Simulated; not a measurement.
# ReCaBa2O6, PBE +U: a self-consistent calculation at fixed positions

Program: an electronic-structure code (development build), plane waves with its own PAW datasets. The cell is a known structure type with other elements put in, at an estimated volume. It was generated, and needn't be a real material.

## Input

Lengths are in Å, energies in eV and positions fractional. Keys for the starting density, mixing and convergence are left out.

```yaml
crystal:
  lattice:
    - [0.0, 4.2023759, 4.2023759]
    - [4.2023759, 0.0, 4.2023759]
    - [4.2023759, 4.2023759, 0.0]
  atoms:
    - { symbol: Re, position: [0.0, 0.0, 0.0], spin: 1.0 }
    - { symbol: Ca, position: [0.5, 0.5, 0.5] }
    - { symbol: Ba, position: [0.25, 0.25, 0.25] }
    - { symbol: Ba, position: [0.75, 0.75, 0.75] }
    - { symbol: O, position: [0.771275114, 0.228724886, 0.228724886] }
    - { symbol: O, position: [0.228724886, 0.771275114, 0.771275114] }
    - { symbol: O, position: [0.228724886, 0.771275114, 0.228724886] }
    - { symbol: O, position: [0.771275114, 0.228724886, 0.771275114] }
    - { symbol: O, position: [0.228724886, 0.228724886, 0.771275114] }
    - { symbol: O, position: [0.771275114, 0.771275114, 0.228724886] }
kpoints:
  mp_grid: { grid: [4, 4, 4], shift: [0.0, 0.0, 0.0] }
magnetization:
  spin_polarized: true
scf:
  occupations: { method: fermi_dirac, width: 0.015 }
hamiltonian:
  pseudopotentials: { kind: paw }
  xc: pbe
  hubbard:
    projectors: all-electron-ortho-atomic
    sites: [{ species: Re, l: d, u_eff: 3.51 }]
basis:
  ecutwfc: 420
```

## Result

- Free energy: -27995.0524 eV per cell, -2799.5052 eV per atom (its zero depends on the PAW datasets)
- Energy extrapolated to zero smearing: -27995.0524 eV per cell
- Valence electrons: 81
- k-points at the start of the run: 36 (the crystal's symmetry wasn't imposed)
- Spin: collinear
- Total spin moment of the cell: about 1.0 μB

Electrons near each atom are the smooth valence density's integral over a sphere (radii in Å: Re 1.40, Ca 1.40, Ba 1.40, O 0.95). The spheres may overlap, only waves up to 11 Å⁻¹ are summed, and the values aren't ionic charges. The spin moments are the program's own, from other spheres that don't overlap.

| Atom | Electrons | Spin moment, μB |
|---|---|---|
| Re 1 | 14.64 | 0.47 |
| Ca 2 | 8.80 | 0.01 |
| Ba 3 | 7.35 | 0.01 |
| Ba 4 | 7.35 | 0.01 |
| O 5 | 5.72 | 0.01 |
| O 6 | 5.72 | 0.01 |
| O 7 | 5.72 | 0.01 |
| O 8 | 5.72 | 0.01 |
| O 9 | 5.72 | 0.01 |
| O 10 | 5.72 | 0.01 |

Eigenvalues of the Hubbard occupation matrices (spin up; spin down):

- Re 1 5d: 0.44 0.44 0.46 0.46 0.94; 0.34 0.39 0.39 0.42 0.42

Long-wave Fourier components of the smooth valence density, as the integral over the cell of the density times exp(-iG·r), in electrons:

| h k l | d, Å | Re | Im |
|---|---|---|---|
| 0 0 1 | 4.853 | 8.04 | 0.00 |
| 0 1 0 | 4.853 | 8.02 | 0.00 |
| 1 0 0 | 4.853 | 8.04 | 0.00 |
| 1 1 1 | 4.853 | 8.04 | 0.00 |
| 0 1 1 | 4.202 | 17.6 | 0.00 |
| 1 0 1 | 4.202 | 17.6 | 0.00 |
| 1 1 0 | 4.202 | 17.6 | 0.00 |
| 0 1 -1 | 2.971 | 11.8 | 0.00 |
| 1 0 -1 | 2.971 | 11.9 | 0.00 |
| 1 1 2 | 2.971 | 11.9 | 0.00 |
| 1 2 1 | 2.971 | 11.8 | 0.00 |
| 1 -1 0 | 2.971 | 11.8 | 0.00 |
| 2 1 1 | 2.971 | 11.9 | 0.00 |
| 0 1 2 | 2.534 | 0.74 | 0.00 |

This state isn't known to be the ground state.
